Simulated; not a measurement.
# P2Au2O8, PBE: a self-consistent calculation at fixed positions

Program: an electronic-structure code (development build), plane waves with its own PAW datasets. The cell is a known structure type with other elements put in, then strained and with its atoms displaced. It was generated, and needn't be a real material.

## Input

Lengths are in Å, energies in eV and positions fractional. Keys for the starting density, mixing and convergence are left out.

```yaml
crystal:
  lattice:
    - [2.584826, 3.881395, -0.035812]
    - [2.738149, -3.984663, -0.006631]
    - [0.055628, 0.025759, -6.643841]
  atoms:
    - { symbol: P, position: [0.39776, 0.641642, 0.776804] }
    - { symbol: P, position: [0.60246, 0.325961, 0.250746] }
    - { symbol: Au, position: [0.024428, 0.021455, 0.009791] }
    - { symbol: Au, position: [0.008141, 0.998172, 0.482063] }
    - { symbol: O, position: [0.701547, 0.723235, 0.735251] }
    - { symbol: O, position: [0.257403, 0.234697, 0.264868] }
    - { symbol: O, position: [0.789411, 0.715685, 0.289218] }
    - { symbol: O, position: [0.234054, 0.303147, 0.744623] }
    - { symbol: O, position: [0.238372, 0.804007, 0.936511] }
    - { symbol: O, position: [0.750111, 0.221729, 0.428973] }
    - { symbol: O, position: [0.78384, 0.278949, 0.042474] }
    - { symbol: O, position: [0.197546, 0.725347, 0.578844] }
kpoints:
  mp_grid: { grid: [4, 4, 3], shift: [0.5, 0.5, 0.5] }
magnetization:
  spin_polarized: false
scf:
  occupations: { method: fermi_dirac }
  lower_state_search: "off"
hamiltonian:
  pseudopotentials: { kind: paw }
  xc: pbe
basis:
  ecutwfc: 420
```

## Result

- Free energy: -32335.3713 eV per cell, -2694.6143 eV per atom (its zero depends on the PAW datasets)
- Energy extrapolated to zero smearing: -32335.3164 eV per cell
- Valence electrons: 96
- k-points at the start of the run: 24
- Spin: not polarised

Electrons near each atom are the smooth valence density's integral over a sphere (radii in Å: P 1.39, Au 1.40, O 0.95). The spheres may overlap, only waves up to 11 Å⁻¹ are summed, and the values aren't ionic charges.

| Atom | Electrons |
|---|---|
| P 1 | 9.47 |
| P 2 | 8.33 |
| Au 3 | 18.46 |
| Au 4 | 18.54 |
| O 5 | 6.08 |
| O 6 | 6.02 |
| O 7 | 5.76 |
| O 8 | 5.84 |
| O 9 | 5.98 |
| O 10 | 5.92 |
| O 11 | 5.76 |
| O 12 | 5.74 |

Long-wave Fourier components of the smooth valence density, as its integral over the cell times exp(-iG·r), in electrons:

| h k l | d, Å | Re | Im |
|---|---|---|---|
| 0 0 1 | 6.643 | -1.33 | -1.76 |
| 0 1 0 | 4.487 | 24.1 | -2.08 |
| 1 0 0 | 4.328 | 27.8 | -3.12 |
| 1 -1 0 | 3.931 | 26.6 | -3.12 |
| 0 1 1 | 3.735 | -11.0 | -7.48 |
| 0 1 -1 | 3.703 | 12.4 | 1.46 |
| 1 0 1 | 3.656 | 9.34 | -6.38 |
| 1 0 -1 | 3.597 | -10.2 | 0.87 |
| 1 -1 1 | 3.395 | -9.75 | -2.56 |
| 1 -1 -1 | 3.371 | 5.52 | 1.85 |
| 0 0 2 | 3.321 | 15.8 | 4.49 |
| 0 1 2 | 2.682 | 25.2 | 1.30 |
| 1 1 0 | 2.660 | 21.6 | -4.14 |
| 1 0 2 | 2.658 | 21.8 | -0.43 |

This state isn't known to be the ground state.
